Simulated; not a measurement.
# CaIn2As2P, a composed functional: a self-consistent calculation at fixed positions

Program: an electronic-structure code (development build), plane waves with its own PAW datasets. The cell is a crystal's, with a point defect. It was generated, and needn't be a real material.

## Input

Lengths are in Å, energies in eV and positions fractional. Keys for the starting density, mixing and convergence are left out.

```yaml
crystal:
  lattice:
    - [2.424844, 4.156866, -0.060612]
    - [-2.455098, 4.174334, 0.006252]
    - [-0.109847, -0.051561, 7.825237]
  atoms:
    - { symbol: Ca, position: [5.0e-06, 0.006329, 0.998828] }
    - { symbol: In, position: [0.33671, 0.338236, 0.636248] }
    - { symbol: In, position: [0.664998, 0.670166, 0.366502] }
    - { symbol: As, position: [0.33443, 0.336312, 0.252292] }
    - { symbol: As, position: [0.666485, 0.658907, 0.758167] }
    - { symbol: P, position: [0.001731, 0.978544, 0.424808] }
kpoints:
  mp_grid: { grid: [4, 4, 3], shift: [0.0, 0.0, 0.0] }
magnetization:
  spin_polarized: false
scf:
  occupations: { method: methfessel_paxton, width: 0.0124 }
  lower_state_search: "off"
hamiltonian:
  pseudopotentials: { kind: paw }
  xc: { exchange: { b88: 0.29, rpbe: 0.71 }, correlation: lyp }
total_charge: 2
basis:
  ecutwfc: 420
```

## Result

- Free energy: -23537.6431 eV per cell, -3922.9405 eV per atom (its zero depends on the PAW datasets)
- Energy extrapolated to zero smearing: -23537.6430 eV per cell
- Valence electrons: 69
- k-points at the start of the run: 26
- Spin: not polarised

Electrons near each atom are the smooth valence density's integral over a sphere (radii in Å: Ca 1.40, In 1.40, As 1.40, P 1.39). The spheres may overlap, only waves up to 11 Å⁻¹ are summed, and the values aren't ionic charges.

| Atom | Electrons |
|---|---|
| Ca 1 | 8.15 |
| In 2 | 11.18 |
| In 3 | 11.28 |
| As 4 | 13.69 |
| As 5 | 13.71 |
| P 6 | 4.00 |

Long-wave Fourier components of the smooth valence density, as its integral over the cell times exp(-iG·r), in electrons:

| h k l | d, Å | Re | Im |
|---|---|---|---|
| 0 0 1 | 7.822 | -10.1 | -1.72 |
| 0 1 0 | 4.223 | -12.5 | 0.22 |
| 1 0 0 | 4.196 | -12.0 | 0.10 |
| 1 1 0 | 4.165 | -10.5 | 0.21 |
| 0 0 2 | 3.911 | -17.2 | 3.85 |
| 1 0 -1 | 3.746 | 18.3 | 1.75 |
| 0 1 1 | 3.744 | 2.25 | -1.98 |
| 1 1 -1 | 3.697 | 1.07 | -0.71 |
| 0 1 -1 | 3.690 | 17.4 | 1.57 |
| 1 1 1 | 3.656 | 18.2 | -1.85 |
| 1 0 1 | 3.651 | 1.73 | -0.64 |
| 1 0 -2 | 2.906 | 30.1 | -0.52 |
| 0 1 2 | 2.895 | 4.24 | 1.23 |
| 1 1 -2 | 2.870 | 3.08 | -0.51 |

This state isn't known to be the ground state.
